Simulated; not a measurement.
# C2O10Pr2Ho2, PBE: a self-consistent calculation at fixed positions

Program: an electronic-structure code (development build), plane waves with its own PAW datasets. The cell is a known structure type with other elements put in, then strained and with its atoms displaced. It was generated, and needn't be a real material.

## Input

Lengths are in Å, energies in eV and positions fractional. Keys for the starting density, mixing and convergence are left out.

```yaml
crystal:
  lattice:
    - [4.970331, -0.025548, -0.012498]
    - [-0.056188, 11.037411, -0.097269]
    - [-0.011242, -0.039782, 4.485423]
  atoms:
    - { symbol: C, position: [0.98226, 0.498577, 0.446555] }
    - { symbol: C, position: [0.470408, 0.007491, 0.556664] }
    - { symbol: O, position: [0.258061, 0.013877, 0.730188] }
    - { symbol: O, position: [0.739297, 0.480668, 0.27992] }
    - { symbol: O, position: [0.734999, 0.005401, 0.726905] }
    - { symbol: O, position: [0.283747, 0.508151, 0.344265] }
    - { symbol: O, position: [0.005594, 0.79701, 0.245767] }
    - { symbol: O, position: [0.501475, 0.310099, 0.731643] }
    - { symbol: O, position: [0.015358, 0.194469, 0.240787] }
    - { symbol: O, position: [0.504705, 0.698619, 0.739991] }
    - { symbol: O, position: [0.487183, 0.993268, 0.211502] }
    - { symbol: O, position: [0.027599, 0.496542, 0.767904] }
    - { symbol: Pr, position: [0.01694, 0.002714, 0.27763] }
    - { symbol: Pr, position: [0.493779, 0.503482, 0.753413] }
    - { symbol: Ho, position: [0.011437, 0.240864, 0.768772] }
    - { symbol: Ho, position: [0.502317, 0.745486, 0.239818] }
kpoints:
  mp_grid: { grid: [4, 2, 4], shift: [0.0, 0.0, 0.5] }
magnetization:
  spin_polarized: false
scf:
  occupations: { method: fermi_dirac }
  lower_state_search: "off"
hamiltonian:
  pseudopotentials: { kind: paw }
  xc: pbe
basis:
  ecutwfc: 420
```

## Result

- Free energy: -42686.3275 eV per cell, -2667.8955 eV per atom (its zero depends on the PAW datasets)
- Energy extrapolated to zero smearing: -42685.2908 eV per cell
- Valence electrons: 136
- k-points at the start of the run: 16
- Spin: not polarised

Electrons near each atom are the smooth valence density's integral over a sphere (radii in Å: C 1.06, O 0.95, Pr 1.40, Ho 1.40). The spheres may overlap, only waves up to 11 Å⁻¹ are summed, and the values aren't ionic charges.

| Atom | Electrons |
|---|---|
| C 1 | 4.26 |
| C 2 | 4.54 |
| O 3 | 5.88 |
| O 4 | 5.69 |
| O 5 | 5.64 |
| O 6 | 5.69 |
| O 7 | 5.53 |
| O 8 | 5.57 |
| O 9 | 5.68 |
| O 10 | 5.65 |
| O 11 | 5.62 |
| O 12 | 5.72 |
| Pr 13 | 10.63 |
| Pr 14 | 10.78 |
| Ho 15 | 18.87 |
| Ho 16 | 18.85 |

Long-wave Fourier components of the smooth valence density, as its integral over the cell times exp(-iG·r), in electrons:

| h k l | d, Å | Re | Im |
|---|---|---|---|
| 0 1 0 | 11.036 | 0.28 | -0.90 |
| 0 2 0 | 5.518 | 5.05 | -3.89 |
| 1 0 0 | 4.970 | -2.43 | -4.31 |
| 1 -1 0 | 4.549 | 11.6 | 32.4 |
| 1 1 0 | 4.514 | 9.06 | -34.8 |
| 0 0 1 | 4.485 | -7.61 | 1.09 |
| 0 1 -1 | 4.181 | -30.2 | 9.93 |
| 0 1 1 | 4.129 | 34.2 | -10.8 |
| 1 -2 0 | 3.712 | 0.15 | 0.31 |
| 0 3 0 | 3.679 | -0.73 | -4.39 |
| 1 2 0 | 3.674 | -4.85 | -2.71 |
| 0 2 -1 | 3.511 | -13.3 | -1.76 |
| 0 2 1 | 3.450 | -8.61 | 1.60 |
| 1 0 -1 | 3.338 | -0.53 | -3.38 |

This state isn't known to be the ground state.
